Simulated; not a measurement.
# HSi2S4, ωPBEh: a self-consistent calculation at fixed positions

Program: an electronic-structure code (development build), plane waves with its own PAW datasets. The cell is a known structure type with other elements put in, at an estimated volume. It was generated, and needn't be a real material.

## Input

Lengths are in Å, energies in eV and positions fractional. Keys for the starting density, mixing and convergence are left out.

```yaml
crystal:
  lattice:
    - [0.0, 5.25281, 0.0]
    - [5.25281, 0.0, 0.0]
    - [2.626405, 2.626405, -4.880101]
  atoms:
    - { symbol: H, position: [0.0, 0.0, 0.0] }
    - { symbol: Si, position: [0.5, 0.5, 0.0] }
    - { symbol: Si, position: [0.75, 0.25, 0.5] }
    - { symbol: S, position: [0.4049, 0.4092, 0.7252] }
    - { symbol: S, position: [0.5908, 0.1301, 0.2748] }
    - { symbol: S, position: [0.8699, 0.8656, 0.7252] }
    - { symbol: S, position: [0.1344, 0.5951, 0.2748] }
kpoints:
  mp_grid: { grid: [2, 2, 2], shift: [0, 0, 0] }
magnetization:
  spin_polarized: false
scf:
  occupations: { method: fermi_dirac }
hamiltonian:
  pseudopotentials: { kind: paw }
  xc: wpbeh
basis:
  ecutwfc: 420
```

## Result

The hybrid ran on the mesh above. Its free energy and density were then corrected to a 4×4×4 mesh, by adding the change that a PBE run showed between the two meshes.

- Free energy: -4903.0789 eV per cell, -700.4398 eV per atom (its zero depends on the PAW datasets)
- Valence electrons: 33
- k-points at the start of the run: 4
- Spin: not polarised

Electrons near each atom are the smooth valence density's integral over a sphere (radii in Å: H 0.66, Si 1.40, S 1.32). The spheres may overlap, only waves up to 11 Å⁻¹ are summed, and the values aren't ionic charges.

| Atom | Electrons |
|---|---|
| H 1 | 0.48 |
| Si 2 | 3.85 |
| Si 3 | 3.81 |
| S 4 | 5.43 |
| S 5 | 5.43 |
| S 6 | 5.43 |
| S 7 | 5.43 |

Long-wave Fourier components of the smooth valence density, as its integral over the cell times exp(-iG·r), in electrons:

| h k l | d, Å | Re | Im |
|---|---|---|---|
| 0 0 1 | 4.880 | -1.87 | 0.00 |
| 0 1 0 | 4.625 | -2.62 | -1.96 |
| 0 1 1 | 4.625 | -2.62 | 1.96 |
| 1 0 0 | 4.625 | -2.62 | 1.96 |
| 1 0 1 | 4.625 | -2.62 | -1.96 |
| 1 1 1 | 3.714 | 1.07 | 0.00 |
| 1 -1 0 | 3.714 | 1.07 | 0.00 |
| 1 1 0 | 2.956 | 2.46 | 9.98 |
| 1 1 2 | 2.956 | 2.46 | -9.98 |
| 1 -1 1 | 2.956 | 2.46 | 9.98 |
| 1 -1 -1 | 2.956 | 2.46 | -9.98 |
| 0 1 2 | 2.766 | 0.94 | -0.65 |
| 0 1 -1 | 2.766 | 0.94 | 0.65 |
| 1 0 2 | 2.766 | 0.94 | 0.65 |

This state isn't known to be the ground state.
